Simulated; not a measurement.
# WCl, r2SCAN: a self-consistent calculation at fixed positions

Program: an electronic-structure code (development build), plane waves with its own PAW datasets. The cell is a known structure type with other elements put in, at an estimated volume. It was generated, and needn't be a real material.

## Input

Lengths are in Å, energies in eV and positions fractional. Keys for the starting density, mixing and convergence are left out.

```yaml
crystal:
  lattice:
    - [-2.728298, 2.901867, 0.0]
    - [2.728298, 0.0, 3.097133]
    - [2.728298, 2.901867, 0.0]
  atoms:
    - { symbol: W, position: [0.0, 0.0, 0.0] }
    - { symbol: Cl, position: [0.5, 0.0, 0.5] }
kpoints:
  mp_grid: { grid: [5, 6, 5], shift: [0.0, 0.0, 0.0] }
magnetization:
  spin_polarized: false
scf:
  occupations: { method: fermi_dirac }
  lower_state_search: "off"
hamiltonian:
  pseudopotentials: { kind: paw }
  xc: r2scan
basis:
  ecutwfc: 500
```

## Result

- Free energy: -11475.0605 eV per cell, -5737.5303 eV per atom (its zero depends on the PAW datasets)
- Energy extrapolated to zero smearing: -11474.9557 eV per cell
- Valence electrons: 21
- k-points at the start of the run: 48
- Spin: not polarised

Electrons near each atom are the smooth valence density's integral over a sphere (radii in Å: W 1.40, Cl 1.28). The spheres may overlap, only waves up to 11 Å⁻¹ are summed, and the values aren't ionic charges.

| Atom | Electrons |
|---|---|
| W 1 | 11.90 |
| Cl 2 | 6.18 |

Long-wave Fourier components of the smooth valence density, as its integral over the cell times exp(-iG·r), in electrons:

| h k l | d, Å | Re | Im |
|---|---|---|---|
| 0 0 1 | 3.346 | 4.23 | 0.00 |
| 1 0 0 | 3.346 | 4.23 | 0.00 |
| 1 -1 0 | 3.346 | 4.23 | 0.00 |
| 0 1 1 | 3.346 | 4.23 | 0.00 |
| 0 1 0 | 3.097 | 11.0 | 0.00 |
| 1 0 1 | 2.902 | 10.2 | 0.00 |
| 1 -1 -1 | 2.728 | 9.47 | 0.00 |
| 1 -1 1 | 2.118 | 6.20 | 0.00 |
| 1 1 1 | 2.118 | 6.20 | 0.00 |
| 1 0 -1 | 2.047 | 5.74 | 0.00 |
| 1 -2 -1 | 2.047 | 5.74 | 0.00 |
| 0 1 2 | 1.988 | 5.36 | 0.00 |
| 2 -1 0 | 1.988 | 5.36 | 0.00 |
| 0 1 -1 | 1.832 | 2.35 | 0.00 |

This state isn't known to be the ground state.
